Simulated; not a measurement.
# Cu4F8, PBE: a self-consistent calculation at fixed positions

Program: an electronic-structure code (development build), plane waves with its own PAW datasets. The cell matches entry 9009094 of the Crystallography Open Database, at 0.992 times its volume per atom.

## Input

Lengths are in Å, energies in eV and positions fractional. Keys for the starting density, mixing and convergence are left out.

```yaml
crystal:
  lattice:
    - [4.57805062, 4.52818079, 0.0]
    - [-0.3846161, 4.52818079, 3.28894537]
    - [4.19343452, 0.0, 3.28894537]
  atoms:
    - { symbol: Cu, position: [0.0, 0.0, 0.0] }
    - { symbol: Cu, position: [0.5, 0.5, 0.5] }
    - { symbol: Cu, position: [0.25, 0.25, 0.25] }
    - { symbol: Cu, position: [0.75, 0.75, 0.75] }
    - { symbol: F, position: [0.278, 0.022, 0.022] }
    - { symbol: F, position: [0.778, 0.522, 0.522] }
    - { symbol: F, position: [0.272, 0.528, 0.928] }
    - { symbol: F, position: [0.772, 0.028, 0.428] }
    - { symbol: F, position: [0.222, 0.478, 0.478] }
    - { symbol: F, position: [0.722, 0.978, 0.978] }
    - { symbol: F, position: [0.228, 0.972, 0.572] }
    - { symbol: F, position: [0.728, 0.472, 0.072] }
kpoints:
  mp_grid: { grid: [4, 4, 4], shift: [0.5, 0.0, 0.5] }
magnetization:
  spin_polarized: true
scf:
  occupations: { method: gaussian, width: 0.1125 }
hamiltonian:
  pseudopotentials: { kind: paw }
  xc: pbe
basis:
  ecutwfc: 420
```

## Result

- Free energy: -32963.3401 eV per cell, -2746.9450 eV per atom (its zero depends on the PAW datasets)
- Energy extrapolated to zero smearing: -32963.3399 eV per cell
- Valence electrons: 132
- k-points at the start of the run: 32 (the crystal's symmetry wasn't imposed)
- Spin: collinear
- Total spin moment of the cell: about 0.0 μB

Electrons near each atom are the smooth valence density's integral over a sphere (radii in Å: Cu 1.40, F 0.96). The spheres may overlap, only waves up to 11 Å⁻¹ are summed, and the values aren't ionic charges. The spin moments are the program's own, from other spheres that don't overlap.

| Atom | Electrons | Spin moment, μB |
|---|---|---|
| Cu 1 | 18.93 | -0.62 |
| Cu 2 | 18.93 | -0.62 |
| Cu 3 | 18.93 | 0.62 |
| Cu 4 | 18.93 | 0.62 |
| F 5 | 6.72 | 0.00 |
| F 6 | 6.72 | 0.00 |
| F 7 | 6.72 | 0.00 |
| F 8 | 6.72 | 0.00 |
| F 9 | 6.72 | 0.00 |
| F 10 | 6.72 | 0.00 |
| F 11 | 6.72 | 0.00 |
| F 12 | 6.72 | 0.00 |

Long-wave Fourier components of the smooth valence density, as its integral over the cell times exp(-iG·r), in electrons:

| h k l | d, Å | Re | Im |
|---|---|---|---|
| 0 1 -1 | 3.209 | 63.3 | 0.00 |
| 2 1 1 | 3.209 | 63.3 | 0.00 |
| 1 -1 0 | 2.825 | 54.4 | 0.00 |
| 1 2 1 | 2.661 | 42.4 | 0.00 |
| 1 0 -1 | 2.661 | 42.4 | 0.00 |
| 1 1 2 | 2.529 | 31.3 | 0.00 |
| 0 2 0 | 2.397 | 35.7 | 0.00 |
| 2 0 0 | 2.397 | -35.7 | 0.00 |
| 2 0 2 | 2.273 | 20.8 | 0.00 |
| 2 2 0 | 2.264 | 20.8 | 0.00 |
| 0 0 2 | 2.208 | 27.8 | 0.00 |
| 2 2 2 | 2.208 | -27.8 | 0.00 |
| 3 1 2 | 2.032 | 18.3 | 0.00 |
| 1 -1 2 | 2.032 | -18.3 | 0.00 |

This state isn't known to be the ground state.
